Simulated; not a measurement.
# Sb2In2, r2SCAN: a self-consistent calculation at fixed positions

Program: an electronic-structure code (development build), plane waves with its own PAW datasets. The cell is disordered. It was generated, and needn't be a real material.

## Input

Lengths are in Å, energies in eV and positions fractional. Keys for the starting density, mixing and convergence are left out.

```yaml
crystal:
  lattice:
    - [5.837467, 0.347119, -0.758006]
    - [0.471101, 6.393357, -0.695526]
    - [-0.425568, 0.68639, 3.750652]
  atoms:
    - { symbol: Sb, position: [0.401114, 0.111772, 0.988528] }
    - { symbol: Sb, position: [0.108591, 0.463775, 0.354333] }
    - { symbol: In, position: [0.922569, 0.884375, 0.719889] }
    - { symbol: In, position: [0.557518, 0.61095, 0.141698] }
kpoints:
  mp_grid: { grid: [3, 3, 5], shift: [0.0, 0.5, 0.0] }
magnetization:
  spin_polarized: false
scf:
  occupations: { method: methfessel_paxton, width: 0.1006 }
  lower_state_search: "off"
hamiltonian:
  pseudopotentials: { kind: paw }
  xc: r2scan
basis:
  ecutwfc: 500
```

## Result

- Free energy: -24220.8068 eV per cell, -6055.2017 eV per atom (its zero depends on the PAW datasets)
- Energy extrapolated to zero smearing: -24220.8059 eV per cell
- Valence electrons: 56
- k-points at the start of the run: 23
- Spin: not polarised

Electrons near each atom are the smooth valence density's integral over a sphere (radii in Å: Sb 1.40, In 1.40). The spheres may overlap, only waves up to 11 Å⁻¹ are summed, and the values aren't ionic charges.

| Atom | Electrons |
|---|---|
| Sb 1 | 12.89 |
| Sb 2 | 12.93 |
| In 3 | 11.26 |
| In 4 | 11.28 |

Long-wave Fourier components of the smooth valence density, as its integral over the cell times exp(-iG·r), in electrons:

| h k l | d, Å | Re | Im |
|---|---|---|---|
| 0 1 0 | 6.349 | -2.94 | 3.27 |
| 1 0 0 | 5.668 | -1.01 | -6.39 |
| 1 1 0 | 4.620 | -13.6 | 6.69 |
| 1 -1 0 | 3.922 | 8.27 | -1.07 |
| 0 0 1 | 3.720 | 7.94 | -5.67 |
| 1 0 -1 | 3.516 | -13.1 | -7.66 |
| 0 1 1 | 3.359 | 5.44 | 16.4 |
| 0 2 0 | 3.174 | 12.1 | -4.97 |
| 1 1 -1 | 3.085 | 7.08 | -12.8 |
| 0 1 -1 | 3.078 | 9.80 | -20.2 |
| 1 -1 -1 | 3.067 | -5.70 | -17.0 |
| 1 2 0 | 2.985 | 1.01 | 18.5 |
| 2 0 0 | 2.834 | 13.7 | 0.91 |
| 1 0 1 | 2.818 | -21.3 | 5.08 |

This state isn't known to be the ground state.
